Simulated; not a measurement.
# O8V4, r2SCAN: a self-consistent calculation at fixed positions

Program: an electronic-structure code (development build), plane waves with its own PAW datasets. The cell is strained, with displaced atoms. It was generated, and needn't be a real material.

## Input

Lengths are in Å, energies in eV and positions fractional. Keys for the starting density, mixing and convergence are left out.

```yaml
crystal:
  lattice:
    - [4.44689471, 2.7269551, -0.0135061]
    - [4.53598502, -2.86736934, 0.08242843]
    - [-0.0109202, 0.07507469, -4.57485378]
  atoms:
    - { symbol: O, position: [0.11331769, 0.14918033, 0.21496149] }
    - { symbol: O, position: [0.89108482, 0.87043445, 0.7884167] }
    - { symbol: V, position: [0.26957166, 0.73656944, 0.99768082] }
    - { symbol: V, position: [0.71423817, 0.28327743, 0.99010408] }
    - { symbol: V, position: [0.24254667, 0.2330125, 0.51347253] }
    - { symbol: V, position: [0.76600061, 0.75190062, 0.4888653] }
    - { symbol: O, position: [0.36137597, 0.90579721, 0.69692367] }
    - { symbol: O, position: [0.11573646, 0.63706005, 0.31063918] }
    - { symbol: O, position: [0.60963929, 0.12395839, 0.30696561] }
    - { symbol: O, position: [0.90315139, 0.39653301, 0.6955861] }
    - { symbol: O, position: [0.60005217, 0.6269086, 0.20365228] }
    - { symbol: O, position: [0.3830617, 0.39605976, 0.80730465] }
kpoints:
  mp_grid: { grid: [4, 4, 4], shift: [0.5, 0.0, 0.5] }
magnetization:
  spin_polarized: false
scf:
  occupations: { method: gaussian, width: 0.1977 }
  lower_state_search: "off"
hamiltonian:
  pseudopotentials: { kind: paw }
  xc: r2scan
basis:
  ecutwfc: 500
```

## Result

- Free energy: -16225.5453 eV per cell, -1352.1288 eV per atom (its zero depends on the PAW datasets)
- Energy extrapolated to zero smearing: -16225.4816 eV per cell
- Valence electrons: 100
- k-points at the start of the run: 32
- Spin: not polarised

Electrons near each atom are the smooth valence density's integral over a sphere (radii in Å: O 0.95, V 1.40). The spheres may overlap, only waves up to 11 Å⁻¹ are summed, and the values aren't ionic charges.

| Atom | Electrons |
|---|---|
| O 1 | 5.80 |
| O 2 | 5.78 |
| V 3 | 13.71 |
| V 4 | 13.35 |
| V 5 | 14.35 |
| V 6 | 13.77 |
| O 7 | 5.82 |
| O 8 | 5.79 |
| O 9 | 5.76 |
| O 10 | 5.84 |
| O 11 | 5.85 |
| O 12 | 5.88 |

Long-wave Fourier components of the smooth valence density, as the integral over the cell of the density times exp(-iG·r), in electrons:

| h k l | d, Å | Re | Im |
|---|---|---|---|
| 0 1 0 | 4.814 | -2.46 | 0.47 |
| 1 0 0 | 4.680 | -1.34 | -1.95 |
| 0 0 1 | 4.573 | -1.47 | 0.88 |
| 1 1 0 | 4.490 | -0.74 | -0.38 |
| 0 1 -1 | 3.372 | -5.67 | 0.13 |
| 1 0 1 | 3.309 | -3.99 | 1.18 |
| 0 1 1 | 3.261 | -3.58 | -0.09 |
| 1 0 -1 | 3.234 | -6.73 | -1.24 |
| 1 1 -1 | 3.219 | 35.5 | 0.29 |
| 1 1 1 | 3.189 | 34.5 | 0.14 |
| 1 -1 0 | 2.795 | 0.86 | -3.33 |
| 1 2 0 | 2.674 | -6.76 | 1.27 |
| 2 1 0 | 2.605 | -8.39 | -0.84 |
| 1 -1 1 | 2.421 | -15.5 | 0.15 |

This state isn't known to be the ground state.
